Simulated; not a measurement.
# Nb2P2S2, PBE: a self-consistent calculation at fixed positions

Program: an electronic-structure code (development build), plane waves with its own PAW datasets. The cell is strained, with displaced atoms. It was generated, and needn't be a real material.

## Input

Lengths are in Å, energies in eV and positions fractional. Keys for the starting density, mixing and convergence are left out.

```yaml
crystal:
  lattice:
    - [-0.091735, 0.056765, 4.729612]
    - [3.419234, 0.108937, -0.066748]
    - [1.9437, 6.024043, -2.326819]
  atoms:
    - { symbol: Nb, position: [0.660977, 0.915049, 0.269775] }
    - { symbol: Nb, position: [0.407629, 0.032926, 0.793315] }
    - { symbol: P, position: [0.279678, 0.456128, 0.028507] }
    - { symbol: P, position: [0.817842, 0.521682, 0.024053] }
    - { symbol: S, position: [0.198912, 0.837119, 0.399824] }
    - { symbol: S, position: [0.776805, 0.290099, 0.565813] }
kpoints:
  mp_grid: { grid: [4, 6, 3], shift: [0.5, 0.0, 0.5] }
magnetization:
  spin_polarized: false
scf:
  occupations: { method: fermi_dirac }
  lower_state_search: "off"
hamiltonian:
  pseudopotentials: { kind: paw }
  xc: pbe
basis:
  ecutwfc: 420
```

## Result

- Free energy: -12423.0117 eV per cell, -2070.5020 eV per atom (its zero depends on the PAW datasets)
- Energy extrapolated to zero smearing: -12422.9574 eV per cell
- Valence electrons: 48
- k-points at the start of the run: 36
- Spin: not polarised

Electrons near each atom are the smooth valence density's integral over a sphere (radii in Å: Nb 1.40, P 1.39, S 1.32). The spheres may overlap, only waves up to 11 Å⁻¹ are summed, and the values aren't ionic charges.

| Atom | Electrons |
|---|---|
| Nb 1 | 11.74 |
| Nb 2 | 11.47 |
| P 3 | 5.17 |
| P 4 | 4.98 |
| S 5 | 5.43 |
| S 6 | 5.49 |

Long-wave Fourier components of the smooth valence density, as its integral over the cell times exp(-iG·r), in electrons:

| h k l | d, Å | Re | Im |
|---|---|---|---|
| 0 0 1 | 5.987 | 0.79 | -2.50 |
| 1 0 0 | 4.435 | -10.2 | 2.77 |
| 1 0 -1 | 4.358 | -11.2 | 0.05 |
| 0 1 1 | 3.338 | 4.36 | -0.46 |
| 0 1 0 | 3.228 | 10.2 | 1.63 |
| 1 0 1 | 3.089 | 4.87 | -4.57 |
| 1 0 -2 | 3.011 | 4.40 | 1.91 |
| 0 0 2 | 2.994 | -6.28 | 4.66 |
| 1 -1 -1 | 2.821 | -7.12 | 3.81 |
| 1 1 0 | 2.715 | -7.68 | -0.57 |
| 0 1 2 | 2.680 | -15.8 | 3.64 |
| 1 -1 -2 | 2.589 | 0.08 | -0.81 |
| 1 1 1 | 2.536 | 0.13 | -0.03 |
| 1 -1 0 | 2.515 | -6.79 | 0.03 |

This state isn't known to be the ground state.
